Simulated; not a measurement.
# F6CdPd, r2SCAN with spin-orbit coupling: a self-consistent calculation at fixed positions

Program: an electronic-structure code (development build), plane waves with its own PAW datasets. The cell is strained, with displaced atoms. It was generated, and needn't be a real material.

## Input

Lengths are in Å, energies in eV and positions fractional. Keys for the starting density, mixing and convergence are left out.

```yaml
crystal:
  lattice:
    - [4.991109, -0.011194, -0.032173]
    - [-2.505249, 4.222395, 0.030436]
    - [-2.529165, 1.426841, 4.836513]
  atoms:
    - { symbol: F, position: [0.205992, 0.043048, 0.726354] }
    - { symbol: F, position: [0.962952, 0.40365, 0.775247] }
    - { symbol: F, position: [0.59779, 0.754221, 0.773745] }
    - { symbol: F, position: [0.740233, 0.902255, 0.242491] }
    - { symbol: F, position: [0.086658, 0.541869, 0.241404] }
    - { symbol: F, position: [0.390934, 0.255426, 0.233833] }
    - { symbol: Cd, position: [0.539571, 0.515135, 0.507003] }
    - { symbol: Pd, position: [0.988151, 0.012549, 0.992571], spin: 1, spin_axis: [-0.44833, 0.25293, 0.85734] }
kpoints:
  mp_grid: { grid: [5, 5, 4], shift: [0.5, 0.5, 0.5] }
magnetization:
  noncollinear: true
  spin_orbit: true
scf:
  occupations: { method: methfessel_paxton, width: 0.1197 }
hamiltonian:
  pseudopotentials: { kind: paw_fr }
  xc: r2scan
basis:
  ecutwfc: 500
```

## Result

- Free energy: -20092.3234 eV per cell, -2511.5404 eV per atom (its zero depends on the PAW datasets)
- Energy extrapolated to zero smearing: -20092.3234 eV per cell
- Valence electrons: 80
- k-points at the start of the run: 100
- Spin: spinor wavefunctions, with every site's spin moment under 0.01 μB

Electrons near each atom are the smooth valence density's integral over a sphere (radii in Å: F 0.96, Cd 1.40, Pd 1.40). The spheres may overlap, only waves up to 11 Å⁻¹ are summed, and the values aren't ionic charges.

| Atom | Electrons |
|---|---|
| F 1 | 6.63 |
| F 2 | 6.78 |
| F 3 | 6.73 |
| F 4 | 6.75 |
| F 5 | 6.66 |
| F 6 | 6.73 |
| Cd 7 | 19.03 |
| Pd 8 | 17.68 |

Long-wave Fourier components of the smooth valence density, as its integral over the cell times exp(-iG·r), in electrons:

| h k l | d, Å | Re | Im |
|---|---|---|---|
| 0 0 1 | 4.815 | 0.26 | 1.15 |
| 1 -1 -1 | 4.141 | -3.01 | 5.33 |
| 1 0 0 | 4.101 | 1.10 | 2.91 |
| 0 1 0 | 4.041 | -2.18 | 0.42 |
| 1 0 -1 | 3.699 | 27.3 | -3.74 |
| 1 -1 0 | 3.674 | 29.6 | 3.96 |
| 0 1 1 | 3.652 | 23.9 | -0.07 |
| 1 -1 -2 | 2.786 | 24.9 | -2.00 |
| 1 0 1 | 2.752 | 22.3 | 0.79 |
| 0 1 -1 | 2.734 | 23.2 | -3.56 |
| 2 -1 -1 | 2.495 | 7.45 | -1.50 |
| 1 -2 -1 | 2.454 | 7.56 | 4.07 |
| 1 1 0 | 2.445 | 5.13 | -5.12 |
| 0 0 2 | 2.408 | -6.93 | -0.55 |

This state isn't known to be the ground state.
